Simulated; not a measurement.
# F6AgNb, a composed functional: a self-consistent calculation at fixed positions

Program: an electronic-structure code (development build), plane waves with its own PAW datasets. The cell is a known structure type with other elements put in, at an estimated volume. It was generated, and needn't be a real material.

## Input

Lengths are in Å, energies in eV and positions fractional. Keys for the starting density, mixing and convergence are left out.

```yaml
crystal:
  lattice:
    - [2.74403367, 4.75280038, 0.0]
    - [-2.74403367, 4.75280038, 0.0]
    - [0.0, -3.16853359, 4.79728162]
  atoms:
    - { symbol: F, position: [0.3557, 0.1713, 0.2649] }
    - { symbol: F, position: [0.7379, 0.3557, 0.2649] }
    - { symbol: F, position: [0.1713, 0.7379, 0.2649] }
    - { symbol: F, position: [0.6443, 0.8287, 0.7351] }
    - { symbol: F, position: [0.2621, 0.6443, 0.7351] }
    - { symbol: F, position: [0.8287, 0.2621, 0.7351] }
    - { symbol: Ag, position: [0.0, 0.0, 0.0] }
    - { symbol: Nb, position: [0.5, 0.5, 0.5] }
kpoints:
  mp_grid: { grid: [4, 4, 4], shift: [0.0, 0.0, 0.5] }
magnetization:
  spin_polarized: false
scf:
  occupations: { method: fermi_dirac }
  lower_state_search: "off"
hamiltonian:
  pseudopotentials: { kind: paw }
  xc: { exchange: r2scan, correlation: pbe }
basis:
  ecutwfc: 500
```

## Result

- Free energy: -17029.5826 eV per cell, -2128.6978 eV per atom (its zero depends on the PAW datasets)
- Energy extrapolated to zero smearing: -17029.5815 eV per cell
- Valence electrons: 74
- k-points at the start of the run: 12
- Spin: not polarised

Electrons near each atom are the smooth valence density's integral over a sphere (radii in Å: F 0.96, Ag 1.40, Nb 1.40). The spheres may overlap, only waves up to 11 Å⁻¹ are summed, and the values aren't ionic charges.

| Atom | Electrons |
|---|---|
| F 1 | 6.78 |
| F 2 | 6.78 |
| F 3 | 6.78 |
| F 4 | 6.78 |
| F 5 | 6.78 |
| F 6 | 6.78 |
| Ag 7 | 18.20 |
| Nb 8 | 11.87 |

Long-wave Fourier components of the smooth valence density, as the integral over the cell of the density times exp(-iG·r), in electrons:

| h k l | d, Å | Re | Im |
|---|---|---|---|
| 0 0 1 | 4.797 | 3.03 | 0.00 |
| 0 1 0 | 4.513 | 3.87 | 0.00 |
| 1 0 0 | 4.513 | 3.87 | 0.00 |
| 1 1 -1 | 4.513 | 3.87 | 0.00 |
| 0 1 -1 | 3.966 | 31.5 | 0.00 |
| 1 0 -1 | 3.966 | 31.5 | 0.00 |
| 1 1 0 | 3.966 | 31.5 | 0.00 |
| 0 1 1 | 2.869 | 11.6 | 0.00 |
| 1 0 1 | 2.869 | 11.6 | 0.00 |
| 1 1 -2 | 2.869 | 11.6 | 0.00 |
| 1 2 -1 | 2.744 | 4.79 | 0.00 |
| 1 -1 0 | 2.744 | 4.79 | 0.00 |
| 2 1 -1 | 2.744 | 4.79 | 0.00 |
| 0 1 -2 | 2.462 | 6.55 | 0.00 |

This state isn't known to be the ground state.
